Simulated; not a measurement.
# Sr2F2Zn2Sn2, PBE: a self-consistent calculation at fixed positions

Program: an electronic-structure code (development build), plane waves with its own PAW datasets. The cell is a known structure type with other elements put in, then strained and with its atoms displaced. It was generated, and needn't be a real material.

## Input

Lengths are in Å, energies in eV and positions fractional. Keys for the starting density, mixing and convergence are left out.

```yaml
crystal:
  lattice:
    - [4.236142, -0.002177, 0.002813]
    - [-0.002177, 4.073444, -0.07356]
    - [0.006288, -0.164424, 9.094132]
  atoms:
    - { symbol: Sr, position: [0.257578, 0.270011, 0.335859] }
    - { symbol: Sr, position: [0.746847, 0.732519, 0.654762] }
    - { symbol: F, position: [0.262748, 0.766747, 0.494108] }
    - { symbol: F, position: [0.750346, 0.265131, 0.501537] }
    - { symbol: Zn, position: [0.253305, 0.755865, 0.008025] }
    - { symbol: Zn, position: [0.76674, 0.254859, 0.990757] }
    - { symbol: Sn, position: [0.779621, 0.758837, 0.168301] }
    - { symbol: Sn, position: [0.230337, 0.24491, 0.842207] }
kpoints:
  mp_grid: { grid: [4, 5, 2], shift: [0.0, 0.0, 0.5] }
magnetization:
  spin_polarized: false
scf:
  occupations: { method: fermi_dirac }
  lower_state_search: "off"
hamiltonian:
  pseudopotentials: { kind: paw }
  xc: pbe
basis:
  ecutwfc: 420
```

## Result

- Free energy: -27397.5804 eV per cell, -3424.6975 eV per atom (its zero depends on the PAW datasets)
- Energy extrapolated to zero smearing: -27397.5427 eV per cell
- Valence electrons: 86
- k-points at the start of the run: 20
- Spin: not polarised

Electrons near each atom are the smooth valence density's integral over a sphere (radii in Å: Sr 1.40, F 0.96, Zn 1.40, Sn 1.40). The spheres may overlap, only waves up to 11 Å⁻¹ are summed, and the values aren't ionic charges.

| Atom | Electrons |
|---|---|
| Sr 1 | 8.08 |
| Sr 2 | 8.07 |
| F 3 | 6.71 |
| F 4 | 6.72 |
| Zn 5 | 11.56 |
| Zn 6 | 11.57 |
| Sn 7 | 12.56 |
| Sn 8 | 12.60 |

Long-wave Fourier components of the smooth valence density, as its integral over the cell times exp(-iG·r), in electrons:

| h k l | d, Å | Re | Im |
|---|---|---|---|
| 0 0 1 | 9.090 | 13.1 | -0.84 |
| 0 0 2 | 4.545 | 17.1 | 0.83 |
| 1 0 0 | 4.236 | 3.11 | -0.13 |
| 0 1 0 | 4.071 | -0.44 | -0.01 |
| 1 0 1 | 3.842 | 8.37 | -1.32 |
| 1 0 -1 | 3.838 | -2.28 | -0.63 |
| 0 1 -1 | 3.767 | -6.98 | -0.66 |
| 0 1 1 | 3.667 | 9.22 | -0.99 |
| 1 0 2 | 3.101 | 21.3 | -0.85 |
| 1 0 -2 | 3.097 | -22.9 | -0.05 |
| 0 1 -2 | 3.088 | -24.5 | -0.27 |
| 0 0 3 | 3.030 | -1.54 | 2.20 |
| 0 1 2 | 2.979 | 24.1 | -0.66 |
| 1 -1 0 | 2.937 | -2.66 | -0.52 |

This state isn't known to be the ground state.
